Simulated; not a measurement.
# TiCd7S8, r2SCAN: a self-consistent calculation at fixed positions

Program: an electronic-structure code (development build), plane waves with its own PAW datasets. The cell is a crystal's, with a point defect. It was generated, and needn't be a real material.

## Input

Lengths are in Å, energies in eV and positions fractional. Keys for the starting density, mixing and convergence are left out.

```yaml
crystal:
  lattice:
    - [0.0, 5.80513003, 5.80513003]
    - [5.80513003, 0.0, 5.80513003]
    - [5.80513003, 5.80513003, 0.0]
  atoms:
    - { symbol: Ti, position: [0.0, 0.0, 0.0], spin: 2.0 }
    - { symbol: Cd, position: [0.0, 0.0, 0.5] }
    - { symbol: Cd, position: [0.0, 0.5, 0.0] }
    - { symbol: Cd, position: [0.0, 0.5, 0.5] }
    - { symbol: Cd, position: [0.5, 0.0, 0.0] }
    - { symbol: Cd, position: [0.5, 0.0, 0.5] }
    - { symbol: Cd, position: [0.5, 0.5, 0.0] }
    - { symbol: Cd, position: [0.5, 0.5, 0.5] }
    - { symbol: S, position: [0.123231242, 0.123231242, 0.123231242] }
    - { symbol: S, position: [0.123231242, 0.123231242, 0.630306273] }
    - { symbol: S, position: [0.123231242, 0.630306273, 0.123231242] }
    - { symbol: S, position: [0.125, 0.625, 0.625] }
    - { symbol: S, position: [0.630306273, 0.123231242, 0.123231242] }
    - { symbol: S, position: [0.625, 0.125, 0.625] }
    - { symbol: S, position: [0.625, 0.625, 0.125] }
    - { symbol: S, position: [0.625, 0.625, 0.625] }
kpoints:
  mp_grid: { grid: [3, 3, 3], shift: [0.0, 0.0, 0.0] }
magnetization:
  spin_polarized: true
scf:
  occupations: { method: fermi_dirac, width: 0.0195 }
hamiltonian:
  pseudopotentials: { kind: paw }
  xc: r2scan
basis:
  ecutwfc: 500
```

## Result

- Free energy: -67641.4712 eV per cell, -4227.5920 eV per atom (its zero depends on the PAW datasets)
- Energy extrapolated to zero smearing: -67641.4694 eV per cell
- Valence electrons: 200
- k-points at the start of the run: 4
- Spin: collinear
- Total spin moment of the cell: about 1.9 μB

Electrons near each atom are the smooth valence density's integral over a sphere (radii in Å: Ti 1.40, Cd 1.40, S 1.32). The spheres may overlap, only waves up to 11 Å⁻¹ are summed, and the values aren't ionic charges. The spin moments are the program's own, from other spheres that don't overlap.

| Atom | Electrons | Spin moment, μB |
|---|---|---|
| Ti 1 | 10.81 | 1.38 |
| Cd 2 | 18.77 | 0.01 |
| Cd 3 | 18.77 | 0.01 |
| Cd 4 | 18.77 | 0.01 |
| Cd 5 | 18.77 | 0.01 |
| Cd 6 | 18.77 | 0.01 |
| Cd 7 | 18.77 | 0.01 |
| Cd 8 | 18.78 | 0.00 |
| S 9 | 5.43 | -0.01 |
| S 10 | 5.43 | -0.01 |
| S 11 | 5.43 | -0.01 |
| S 12 | 5.42 | 0.00 |
| S 13 | 5.43 | -0.01 |
| S 14 | 5.42 | 0.00 |
| S 15 | 5.42 | 0.00 |
| S 16 | 5.42 | 0.00 |

Long-wave Fourier components of the smooth valence density, as its integral over the cell times exp(-iG·r), in electrons:

| h k l | d, Å | Re | Im |
|---|---|---|---|
| 0 0 1 | 6.703 | -7.37 | 0.24 |
| 0 1 0 | 6.703 | -7.37 | 0.24 |
| 1 0 0 | 6.703 | -7.37 | 0.24 |
| 1 1 1 | 6.703 | -7.37 | -0.24 |
| 0 1 1 | 5.805 | -7.03 | 0.00 |
| 1 0 1 | 5.805 | -7.03 | 0.00 |
| 1 1 0 | 5.805 | -7.03 | 0.00 |
| 1 2 1 | 4.105 | -6.94 | 0.00 |
| 2 1 1 | 4.105 | -6.94 | 0.00 |
| 0 1 -1 | 4.105 | -6.94 | 0.00 |
| 1 0 -1 | 4.105 | -6.94 | 0.00 |
| 1 1 2 | 4.105 | -6.94 | 0.00 |
| 1 -1 0 | 4.105 | -6.94 | 0.00 |
| 0 1 2 | 3.501 | -6.52 | -0.07 |

This state isn't known to be the ground state.
